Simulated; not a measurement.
# SrMgO6Cl2, PBE: a self-consistent calculation at fixed positions

Program: an electronic-structure code (development build), plane waves with its own PAW datasets. The cell is a known structure type with other elements put in, at an estimated volume. It was generated, and needn't be a real material.

## Input

Lengths are in Å, energies in eV and positions fractional. Keys for the starting density, mixing and convergence are left out.

```yaml
crystal:
  lattice:
    - [2.758309, 4.777524, 0.0]
    - [-2.758309, 4.777524, 0.0]
    - [0.0, -3.185016, 6.159183]
  atoms:
    - { symbol: Sr, position: [0.5, 0.5, 0.5] }
    - { symbol: Mg, position: [0.0, 0.0, 0.0] }
    - { symbol: O, position: [0.11148, 0.1115, 0.77322] }
    - { symbol: O, position: [0.55024, 0.11148, 0.77322] }
    - { symbol: O, position: [0.1115, 0.55024, 0.77322] }
    - { symbol: O, position: [0.44976, 0.8885, 0.22678] }
    - { symbol: O, position: [0.8885, 0.88852, 0.22678] }
    - { symbol: O, position: [0.88852, 0.44976, 0.22678] }
    - { symbol: Cl, position: [0.26077, 0.26077, 0.78231] }
    - { symbol: Cl, position: [0.73923, 0.73923, 0.21769] }
kpoints:
  mp_grid: { grid: [4, 4, 3], shift: [0.5, 0.5, 0.5] }
magnetization:
  spin_polarized: false
scf:
  occupations: { method: cold, width: 0.0104 }
  lower_state_search: "off"
hamiltonian:
  pseudopotentials: { kind: paw }
  xc: pbe
basis:
  ecutwfc: 420
```

## Result

- Free energy: -11013.0984 eV per cell, -1101.3098 eV per atom (its zero depends on the PAW datasets)
- Energy extrapolated to zero smearing: -11013.0984 eV per cell
- Valence electrons: 70
- k-points at the start of the run: 16
- Spin: not polarised

Electrons near each atom are the smooth valence density's integral over a sphere (radii in Å: Sr 1.40, Mg 1.40, O 0.95, Cl 1.28). The spheres may overlap, only waves up to 11 Å⁻¹ are summed, and the values aren't ionic charges.

| Atom | Electrons |
|---|---|
| Sr 1 | 7.84 |
| Mg 2 | 8.88 |
| O 3 | 6.07 |
| O 4 | 6.07 |
| O 5 | 6.07 |
| O 6 | 6.07 |
| O 7 | 6.07 |
| O 8 | 6.07 |
| Cl 9 | 10.54 |
| Cl 10 | 10.54 |

Long-wave Fourier components of the smooth valence density, as its integral over the cell times exp(-iG·r), in electrons:

| h k l | d, Å | Re | Im |
|---|---|---|---|
| 0 0 1 | 6.159 | 8.38 | 0.00 |
| 0 1 0 | 4.625 | 7.13 | 0.00 |
| 1 0 0 | 4.625 | 7.13 | 0.00 |
| 1 1 -1 | 4.625 | 7.13 | 0.00 |
| 0 1 -1 | 4.244 | -4.29 | 0.00 |
| 1 0 -1 | 4.244 | -4.29 | 0.00 |
| 1 1 0 | 4.244 | -4.30 | 0.00 |
| 1 1 -2 | 3.321 | 29.2 | 0.00 |
| 0 1 1 | 3.321 | 29.2 | 0.00 |
| 1 0 1 | 3.321 | 29.2 | 0.00 |
| 0 0 2 | 3.080 | -19.6 | 0.00 |
| 0 1 -2 | 2.923 | -6.99 | 0.00 |
| 1 0 -2 | 2.923 | -6.99 | 0.00 |
| 1 1 1 | 2.923 | -6.99 | 0.00 |

This state isn't known to be the ground state.
